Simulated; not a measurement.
# I2Tl2Se4Ir2, HSE06: a self-consistent calculation at fixed positions

Program: an electronic-structure code (development build), plane waves with its own PAW datasets. The cell is a known structure type with other elements put in, at an estimated volume. It was generated, and needn't be a real material.

## Input

Lengths are in Å, energies in eV and positions fractional. Keys for the starting density, mixing and convergence are left out.

```yaml
crystal:
  lattice:
    - [0.0, 4.112234, 0.0]
    - [6.785456, -2.056117, 0.0]
    - [0.228206, 0.0, -10.293596]
  atoms:
    - { symbol: I, position: [0.36336, 0.72672, 0.9229] }
    - { symbol: I, position: [0.63664, 0.27328, 0.0771] }
    - { symbol: Tl, position: [0.29385, 0.5877, 0.31524] }
    - { symbol: Tl, position: [0.70615, 0.4123, 0.68476] }
    - { symbol: Se, position: [0.07442, 0.14884, 0.74199] }
    - { symbol: Se, position: [0.92558, 0.85116, 0.25801] }
    - { symbol: Se, position: [0.3611, 0.7222, 0.55477] }
    - { symbol: Se, position: [0.6389, 0.2778, 0.44523] }
    - { symbol: Ir, position: [0.0, 0.0, 0.5] }
    - { symbol: Ir, position: [0.0, 0.0, 0.0] }
kpoints:
  mp_grid: { grid: [4, 2, 1], shift: [0, 0, 0] }
magnetization:
  spin_polarized: false
scf:
  occupations: { method: fermi_dirac, width: 0.0947 }
hamiltonian:
  pseudopotentials: { kind: paw }
  xc: hse06
basis:
  ecutwfc: 420
```

## Result

The hybrid ran on the mesh above. Its free energy and density were then corrected to a 5×3×2 mesh, by adding the change that a PBE run showed between the two meshes.

- Free energy: -83684.9035 eV per cell, -8368.4904 eV per atom (its zero depends on the PAW datasets)
- Valence electrons: 158
- k-points at the start of the run: 6
- Spin: not polarised

Electrons near each atom are the smooth valence density's integral over a sphere (radii in Å: I 1.40, Tl 1.40, Se 1.40, Ir 1.40). The spheres may overlap, only waves up to 11 Å⁻¹ are summed, and the values aren't ionic charges.

| Atom | Electrons |
|---|---|
| I 1 | 15.00 |
| I 2 | 15.00 |
| Tl 3 | 11.25 |
| Tl 4 | 11.25 |
| Se 5 | 14.89 |
| Se 6 | 14.89 |
| Se 7 | 14.87 |
| Se 8 | 14.87 |
| Ir 9 | 15.48 |
| Ir 10 | 15.50 |

Long-wave Fourier components of the smooth valence density, as its integral over the cell times exp(-iG·r), in electrons:

| h k l | d, Å | Re | Im |
|---|---|---|---|
| 0 0 1 | 10.294 | -11.7 | 0.00 |
| 0 1 0 | 6.784 | 19.2 | 0.00 |
| 0 1 1 | 5.723 | 17.5 | 0.00 |
| 0 1 -1 | 5.607 | -3.00 | 0.00 |
| 0 0 2 | 5.147 | 23.6 | 0.00 |
| 0 1 2 | 4.145 | 1.62 | 0.00 |
| 0 1 -2 | 4.057 | 27.9 | 0.00 |
| 1 0 0 | 3.935 | 9.84 | 0.00 |
| 1 -1 0 | 3.935 | 9.84 | 0.00 |
| 1 0 1 | 3.684 | 12.7 | 0.00 |
| 1 -1 -1 | 3.684 | 12.7 | 0.00 |
| 1 0 -1 | 3.668 | -9.03 | 0.00 |
| 1 -1 1 | 3.668 | -9.02 | 0.00 |
| 0 0 3 | 3.431 | 8.96 | 0.00 |

This state isn't known to be the ground state.
